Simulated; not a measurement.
# Sc2, PBE: a self-consistent calculation at fixed positions

Program: an electronic-structure code (development build), plane waves with its own PAW datasets. The system is an isolated atom, molecule or cluster in a periodic box.

## Input

Lengths are in Å, energies in eV and positions fractional. Keys for the starting density, mixing and convergence are left out.

```yaml
crystal:
  lattice:
    - [11.168131, 0.0, 0.0]
    - [0.0, 10.30286, 0.0]
    - [0.0, 0.0, 12.586525]
  atoms:
    - { symbol: Sc, position: [0.93874, 0.515124, 0.043912] }
    - { symbol: Sc, position: [0.179789, 0.346533, 0.809563] }
kpoints:
  mp_grid: { grid: [1, 1, 1], shift: [0.0, 0.0, 0.0] }
magnetization:
  spin_polarized: false
scf:
  occupations: { method: fermi_dirac }
  lower_state_search: "off"
hamiltonian:
  pseudopotentials: { kind: paw }
  xc: pbe
basis:
  ecutwfc: 420
```

## Result

- Free energy: -4263.5147 eV per cell, -2131.7574 eV per atom (its zero depends on the PAW datasets)
- Energy extrapolated to zero smearing: -4263.2063 eV per cell
- Valence electrons: 22
- k-points at the start of the run: 1
- Spin: not polarised

Electrons near each atom are the smooth valence density's integral over a sphere (radii in Å: Sc 1.40). The spheres may overlap, only waves up to 11 Å⁻¹ are summed, and the values aren't ionic charges.

| Atom | Electrons |
|---|---|
| Sc 1 | 9.19 |
| Sc 2 | 9.19 |

Long-wave Fourier components of the smooth valence density, as its integral over the cell times exp(-iG·r), in electrons:

| h k l | d, Å | Re | Im |
|---|---|---|---|
| 0 0 1 | 12.586 | 13.9 | 6.91 |
| 1 0 0 | 11.168 | 14.0 | -5.48 |
| 0 1 0 | 10.303 | -16.0 | -7.44 |
| 1 0 1 | 8.354 | 19.7 | 1.74 |
| 1 0 -1 | 8.354 | 1.08 | -1.19 |
| 0 1 1 | 7.973 | -3.72 | -4.64 |
| 0 1 -1 | 7.973 | -19.2 | 0.49 |
| 1 1 0 | 7.573 | -18.8 | -1.17 |
| 1 -1 0 | 7.573 | -3.80 | 3.97 |
| 1 1 1 | 6.489 | -14.1 | -8.12 |
| 1 1 -1 | 6.489 | -9.82 | 4.13 |
| 1 -1 1 | 6.489 | -14.9 | 5.39 |
| 1 -1 -1 | 6.489 | 2.40 | -7.65 |
| 0 0 2 | 6.293 | 1.14 | 1.51 |

This state isn't known to be the ground state.
